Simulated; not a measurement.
# PdGd, a composed functional: a self-consistent calculation at fixed positions

Program: an electronic-structure code (development build), plane waves with its own PAW datasets. The cell is a known structure type with other elements put in, at an estimated volume. It was generated, and needn't be a real material.

## Input

Lengths are in Å, energies in eV and positions fractional. Keys for the starting density, mixing and convergence are left out.

```yaml
crystal:
  lattice:
    - [3.499576, 0.0, 0.0]
    - [0.0, 3.499576, 0.0]
    - [0.0, 0.0, 3.499576]
  atoms:
    - { symbol: Pd, position: [0.5, 0.5, 0.5] }
    - { symbol: Gd, position: [0.0, 0.0, 0.0] }
kpoints:
  mp_grid: { grid: [3, 3, 3], shift: [0, 0, 0] }
magnetization:
  spin_polarized: false
scf:
  occupations: { method: fermi_dirac }
hamiltonian:
  pseudopotentials: { kind: paw }
  xc:
    exchange: pbe
    correlation: pbe
    exx: { coeff: 0.271, omega: 0.145 }
basis:
  ecutwfc: 420
```

## Result

The hybrid ran on the mesh above. Its free energy and density were then corrected to a 5×5×5 mesh, by adding the change that a PBE run showed between the two meshes.

- Free energy: -16302.7888 eV per cell, -8151.3944 eV per atom (its zero depends on the PAW datasets)
- Valence electrons: 36
- Spin: not polarised

Electrons near each atom are the smooth valence density's integral over a sphere (radii in Å: Pd 1.40, Gd 1.40). The spheres may overlap, only waves up to 11 Å⁻¹ are summed, and the values aren't ionic charges.

| Atom | Electrons |
|---|---|
| Pd 1 | 17.38 |
| Gd 2 | 16.00 |

Long-wave Fourier components of the smooth valence density, as the integral over the cell of the density times exp(-iG·r), in electrons:

| h k l | d, Å | Re | Im |
|---|---|---|---|
| 0 0 1 | 3.500 | -1.15 | 0.00 |
| 0 1 0 | 3.500 | -1.15 | 0.00 |
| 1 0 0 | 3.500 | -1.15 | 0.00 |
| 0 1 1 | 2.475 | 18.6 | 0.00 |
| 0 1 -1 | 2.475 | 18.6 | 0.00 |
| 1 0 1 | 2.475 | 18.6 | 0.00 |
| 1 0 -1 | 2.475 | 18.6 | 0.00 |
| 1 1 0 | 2.475 | 18.6 | 0.00 |
| 1 -1 0 | 2.475 | 18.6 | 0.00 |
| 1 1 1 | 2.021 | -0.60 | 0.00 |
| 1 1 -1 | 2.021 | -0.60 | 0.00 |
| 1 -1 1 | 2.021 | -0.60 | 0.00 |
| 1 -1 -1 | 2.021 | -0.60 | 0.00 |
| 0 0 2 | 1.750 | 11.2 | 0.00 |

A later search on this cell and these settings reached a lower state, so the state above isn't the ground state. Spin polarisation was switched off, and a magnetic state may lie much lower.
